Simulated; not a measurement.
# Cr2F6, LDA with spin-orbit coupling: a self-consistent calculation at fixed positions

Program: an electronic-structure code (development build), plane waves with its own PAW datasets. The cell is strained, with displaced atoms. It was generated, and needn't be a real material.

## Input

Lengths are in Å, energies in eV and positions fractional. Keys for the starting density, mixing and convergence are left out.

```yaml
crystal:
  lattice:
    - [4.530681, -0.04626, -0.060214]
    - [-2.334207, 1.426467, 4.485674]
    - [2.305403, -4.139958, -0.059285]
  atoms:
    - { symbol: Cr, position: [0.997929, 0.970166, 0.022901], spin: 3, spin_axis: [0.48648, -0.8736, -0.01251] }
    - { symbol: Cr, position: [0.511954, 0.510428, 0.47208], spin: 3, spin_axis: [0.48648, -0.8736, -0.01251] }
    - { symbol: F, position: [0.915426, 0.755955, 0.28719] }
    - { symbol: F, position: [0.194216, 0.729619, 0.616463] }
    - { symbol: F, position: [0.552933, 0.689303, 0.83296] }
    - { symbol: F, position: [0.027445, 0.222458, 0.756602] }
    - { symbol: F, position: [0.771811, 0.280695, 0.449444] }
    - { symbol: F, position: [0.404046, 0.237789, 0.15186] }
kpoints:
  mp_grid: { grid: [5, 4, 5], shift: [0.0, 0.5, 0.5] }
magnetization:
  noncollinear: true
  spin_orbit: true
scf:
  occupations: { method: fermi_dirac, width: 0.032 }
hamiltonian:
  pseudopotentials: { kind: paw_fr }
  xc: lda
basis:
  ecutwfc: 420
```

## Result

- Free energy: -11408.7840 eV per cell, -1426.0980 eV per atom (its zero depends on the PAW datasets)
- Energy extrapolated to zero smearing: -11408.7838 eV per cell
- Valence electrons: 70
- k-points at the start of the run: 100
- Spin: spinor wavefunctions
- Total spin moment of the cell: about (5.5, -2.2, 1.0) μB

Electrons near each atom are the smooth valence density's integral over a sphere (radii in Å: Cr 1.40, F 0.96). The spheres may overlap, only waves up to 11 Å⁻¹ are summed, and the values aren't ionic charges. The spin moments are the program's own, under a smooth weight round each atom that overlaps its neighbours', so an atom can show some of a neighbour's spin and they needn't add up to the total.

| Atom | Electrons | Spin moment (x, y, z), μB |
|---|---|---|
| Cr 1 | 14.06 | 2.64, -0.93, 0.40 |
| Cr 2 | 16.44 | 2.03, -0.97, 0.44 |
| F 3 | 6.80 | 0.46, -0.19, 0.08 |
| F 4 | 6.77 | 0.41, -0.16, 0.07 |
| F 5 | 6.89 | 0.46, -0.21, 0.10 |
| F 6 | 6.64 | 0.10, -0.04, 0.02 |
| F 7 | 6.69 | 0.20, -0.08, 0.04 |
| F 8 | 6.88 | 0.54, -0.23, 0.10 |

Long-wave Fourier components of the smooth valence density, as its integral over the cell times exp(-iG·r), in electrons:

| h k l | d, Å | Re | Im |
|---|---|---|---|
| 0 1 0 | 4.444 | -2.70 | 2.38 |
| 0 0 1 | 3.918 | -4.87 | -0.64 |
| 1 -1 1 | 3.864 | -5.30 | -5.21 |
| 1 0 0 | 3.759 | 3.44 | 1.81 |
| 0 1 -1 | 3.524 | 23.7 | 1.35 |
| 1 -1 0 | 3.413 | 20.0 | -3.43 |
| 1 0 1 | 3.387 | 16.0 | -2.30 |
| 1 -2 1 | 2.599 | 14.7 | -4.16 |
| 0 1 1 | 2.573 | 14.1 | -1.04 |
| 1 1 0 | 2.524 | 20.0 | -0.54 |
| 1 -1 2 | 2.368 | -2.33 | 0.91 |
| 1 0 -1 | 2.327 | 4.35 | -4.01 |
| 2 -1 1 | 2.264 | 5.50 | -2.79 |
| 0 2 -1 | 2.252 | -2.05 | 3.84 |

This state isn't known to be the ground state.
